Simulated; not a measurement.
# O6W2, a composed functional: a self-consistent calculation at fixed positions

Program: an electronic-structure code (development build), plane waves with its own PAW datasets. The cell matches entry 1521534 of the Crystallography Open Database, at 1.000 times its volume per atom.

## Input

Lengths are in Å, energies in eV and positions fractional. Keys for the starting density, mixing and convergence are left out.

```yaml
crystal:
  lattice:
    - [5.558, 0.0, 0.0]
    - [0.0, 5.558, 0.0]
    - [0.0, 0.0, 3.745]
  atoms:
    - { symbol: O, position: [0.25, 0.25, 0.478] }
    - { symbol: O, position: [0.75, 0.75, 0.522] }
    - { symbol: W, position: [0.25, 0.25, 0.9271] }
    - { symbol: W, position: [0.75, 0.75, 0.0729] }
    - { symbol: O, position: [0.0, 0.0, 0.0] }
    - { symbol: O, position: [0.5, 0.0, 0.0] }
    - { symbol: O, position: [0.5, 0.5, 0.0] }
    - { symbol: O, position: [0.0, 0.5, 0.0] }
kpoints:
  mp_grid: { grid: [3, 3, 5], shift: [0.5, 0.5, 0.5] }
magnetization:
  spin_polarized: false
scf:
  occupations: { method: gaussian, width: 0.0915 }
  lower_state_search: "off"
hamiltonian:
  pseudopotentials: { kind: paw }
  xc: { exchange: r2scan, correlation: pbe }
basis:
  ecutwfc: 500
```

## Result

- Free energy: -24203.7344 eV per cell, -3025.4668 eV per atom (its zero depends on the PAW datasets)
- Energy extrapolated to zero smearing: -24203.7344 eV per cell
- Valence electrons: 64
- k-points at the start of the run: 9
- Spin: not polarised

Electrons near each atom are the smooth valence density's integral over a sphere (radii in Å: O 0.95, W 1.40). The spheres may overlap, only waves up to 11 Å⁻¹ are summed, and the values aren't ionic charges.

| Atom | Electrons |
|---|---|
| O 1 | 5.97 |
| O 2 | 5.97 |
| W 3 | 13.37 |
| W 4 | 13.37 |
| O 5 | 5.75 |
| O 6 | 5.75 |
| O 7 | 5.75 |
| O 8 | 5.75 |

Long-wave Fourier components of the smooth valence density, as its integral over the cell times exp(-iG·r), in electrons:

| h k l | d, Å | Re | Im |
|---|---|---|---|
| 1 1 0 | 3.930 | -27.9 | 0.00 |
| 1 -1 0 | 3.930 | 27.9 | 0.00 |
| 0 0 1 | 3.745 | 25.7 | 0.00 |
| 0 1 1 | 3.106 | 5.28 | 0.00 |
| 0 1 -1 | 3.106 | -5.28 | 0.00 |
| 1 0 1 | 3.106 | 5.28 | 0.00 |
| 1 0 -1 | 3.106 | -5.28 | 0.00 |
| 0 2 0 | 2.779 | -4.34 | 0.00 |
| 2 0 0 | 2.779 | -4.34 | 0.00 |
| 1 1 1 | 2.711 | -2.90 | 0.00 |
| 1 1 -1 | 2.711 | -2.90 | 0.00 |
| 1 -1 1 | 2.711 | 2.90 | 0.00 |
| 1 -1 -1 | 2.711 | 2.90 | 0.00 |
| 0 2 1 | 2.232 | 12.2 | 0.00 |

This state isn't known to be the ground state.
